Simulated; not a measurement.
# Sn4As2Ge6Cl4, LDA: a self-consistent calculation at fixed positions

Program: an electronic-structure code (development build), plane waves with its own PAW datasets. The cell is a known structure type with other elements put in, at an estimated volume. It was generated, and needn't be a real material.

## Input

Lengths are in Å, energies in eV and positions fractional. Keys for the starting density, mixing and convergence are left out.

```yaml
crystal:
  lattice:
    - [6.686237, 0.0, 0.0]
    - [0.0, 5.763098, 0.0]
    - [-0.116733, 0.0, 9.69278]
  atoms:
    - { symbol: Sn, position: [0.28878, 0.25, 0.44178] }
    - { symbol: Sn, position: [0.71122, 0.75, 0.55822] }
    - { symbol: Sn, position: [0.52952, 0.25, 0.8391] }
    - { symbol: Sn, position: [0.47048, 0.75, 0.1609] }
    - { symbol: As, position: [0.7734, 0.25, 0.3127] }
    - { symbol: As, position: [0.2266, 0.75, 0.6873] }
    - { symbol: Ge, position: [0.7415, 0.25, 0.121] }
    - { symbol: Ge, position: [0.2585, 0.75, 0.879] }
    - { symbol: Ge, position: [0.5955, 0.0144, 0.3519] }
    - { symbol: Ge, position: [0.4045, 0.5144, 0.6481] }
    - { symbol: Ge, position: [0.4045, 0.9856, 0.6481] }
    - { symbol: Ge, position: [0.5955, 0.4856, 0.3519] }
    - { symbol: Cl, position: [0.2403, 0.25, 0.0987] }
    - { symbol: Cl, position: [0.7597, 0.75, 0.9013] }
    - { symbol: Cl, position: [0.8862, 0.25, 0.6587] }
    - { symbol: Cl, position: [0.1138, 0.75, 0.3413] }
kpoints:
  mp_grid: { grid: [3, 3, 2], shift: [0.0, 0.0, 0.5] }
magnetization:
  spin_polarized: false
scf:
  occupations: { method: gaussian, width: 0.0759 }
  lower_state_search: "off"
hamiltonian:
  pseudopotentials: { kind: paw }
  xc: lda
basis:
  ecutwfc: 420
```

## Result

- Free energy: -62515.4616 eV per cell, -3907.2163 eV per atom (its zero depends on the PAW datasets)
- Energy extrapolated to zero smearing: -62515.4500 eV per cell
- Valence electrons: 198
- k-points at the start of the run: 6
- Spin: not polarised

Electrons near each atom are the smooth valence density's integral over a sphere (radii in Å: Sn 1.40, As 1.40, Ge 1.40, Cl 1.28). The spheres may overlap, only waves up to 11 Å⁻¹ are summed, and the values aren't ionic charges.

| Atom | Electrons |
|---|---|
| Sn 1 | 12.39 |
| Sn 2 | 12.39 |
| Sn 3 | 12.23 |
| Sn 4 | 12.23 |
| As 5 | 16.33 |
| As 6 | 16.33 |
| Ge 7 | 13.51 |
| Ge 8 | 13.51 |
| Ge 9 | 14.18 |
| Ge 10 | 14.18 |
| Ge 11 | 14.18 |
| Ge 12 | 14.18 |
| Cl 13 | 6.08 |
| Cl 14 | 6.08 |
| Cl 15 | 6.10 |
| Cl 16 | 6.10 |

Long-wave Fourier components of the smooth valence density, as its integral over the cell times exp(-iG·r), in electrons:

| h k l | d, Å | Re | Im |
|---|---|---|---|
| 0 0 1 | 9.693 | -30.6 | 0.00 |
| 1 0 0 | 6.686 | -59.3 | 0.00 |
| 1 0 -1 | 5.535 | -27.3 | 0.00 |
| 1 0 1 | 5.473 | 48.9 | 0.00 |
| 0 1 1 | 4.954 | -29.6 | 0.00 |
| 0 1 -1 | 4.954 | 29.6 | 0.00 |
| 0 0 2 | 4.846 | -24.3 | 0.00 |
| 1 1 0 | 4.365 | 29.3 | 0.00 |
| 1 -1 0 | 4.365 | -29.3 | 0.00 |
| 1 1 -1 | 3.992 | 23.2 | 0.00 |
| 1 -1 -1 | 3.992 | -23.2 | 0.00 |
| 1 1 1 | 3.969 | 5.74 | 0.00 |
| 1 -1 1 | 3.969 | -5.74 | 0.00 |
| 1 0 -2 | 3.947 | 22.4 | 0.00 |

This state isn't known to be the ground state.
